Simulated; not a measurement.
# Au3In2ZnLa3, PBE: a self-consistent calculation at fixed positions

Program: an electronic-structure code (development build), plane waves with its own PAW datasets. The cell is a crystal's, with a point defect. It was generated, and needn't be a real material.

## Input

Lengths are in Å, energies in eV and positions fractional. Keys for the starting density, mixing and convergence are left out.

```yaml
crystal:
  lattice:
    - [7.569763, -0.143022, 0.052913]
    - [-3.908742, 6.391746, -0.000221]
    - [0.029548, 0.016917, 4.173385]
  atoms:
    - { symbol: Au, position: [0.009354, 0.001238, 0.500207] }
    - { symbol: In, position: [0.222045, 0.981845, 0.016222] }
    - { symbol: Zn, position: [0.754658, 0.758535, 0.009576] }
    - { symbol: In, position: [0.014625, 0.242695, 0.005112] }
    - { symbol: Au, position: [0.323183, 0.639951, 0.015846] }
    - { symbol: Au, position: [0.672045, 0.329919, 0.988073] }
    - { symbol: La, position: [0.581556, 0.991889, 0.482504] }
    - { symbol: La, position: [0.433864, 0.421271, 0.51677] }
    - { symbol: La, position: [0.011853, 0.577628, 0.505009] }
kpoints:
  mp_grid: { grid: [3, 3, 4], shift: [0.0, 0.5, 0.5] }
magnetization:
  spin_polarized: false
scf:
  occupations: { method: fermi_dirac }
  lower_state_search: "off"
hamiltonian:
  pseudopotentials: { kind: paw }
  xc: pbe
basis:
  ecutwfc: 420
```

## Result

- Free energy: -72718.2362 eV per cell, -8079.8040 eV per atom (its zero depends on the PAW datasets)
- Energy extrapolated to zero smearing: -72718.1546 eV per cell
- Valence electrons: 128
- k-points at the start of the run: 18
- Spin: not polarised

Electrons near each atom are the smooth valence density's integral over a sphere (radii in Å: Au 1.40, In 1.40, Zn 1.40, La 1.40). The spheres may overlap, only waves up to 11 Å⁻¹ are summed, and the values aren't ionic charges.

| Atom | Electrons |
|---|---|
| Au 1 | 18.07 |
| In 2 | 11.68 |
| Zn 3 | 11.26 |
| In 4 | 11.72 |
| Au 5 | 18.08 |
| Au 6 | 17.99 |
| La 7 | 8.28 |
| La 8 | 8.31 |
| La 9 | 8.33 |

Long-wave Fourier components of the smooth valence density, as its integral over the cell times exp(-iG·r), in electrons:

| h k l | d, Å | Re | Im |
|---|---|---|---|
| 1 -1 0 | 6.604 | 7.43 | 1.07 |
| 1 0 0 | 6.383 | 8.27 | -2.34 |
| 0 1 0 | 6.317 | 3.80 | -0.61 |
| 0 0 1 | 4.173 | 24.8 | -2.05 |
| 2 -1 0 | 3.783 | 26.8 | 4.21 |
| 1 -2 0 | 3.741 | 26.5 | -11.6 |
| 1 1 0 | 3.621 | 27.0 | -5.00 |
| 1 -1 1 | 3.540 | -9.34 | 1.83 |
| 1 0 1 | 3.519 | -13.0 | 0.38 |
| 1 -1 -1 | 3.515 | -13.0 | 1.35 |
| 0 1 1 | 3.496 | -12.3 | -1.72 |
| 0 1 -1 | 3.468 | -17.2 | 1.68 |
| 1 0 -1 | 3.467 | -9.15 | 0.71 |
| 2 -2 0 | 3.302 | 1.62 | 1.05 |

This state isn't known to be the ground state.
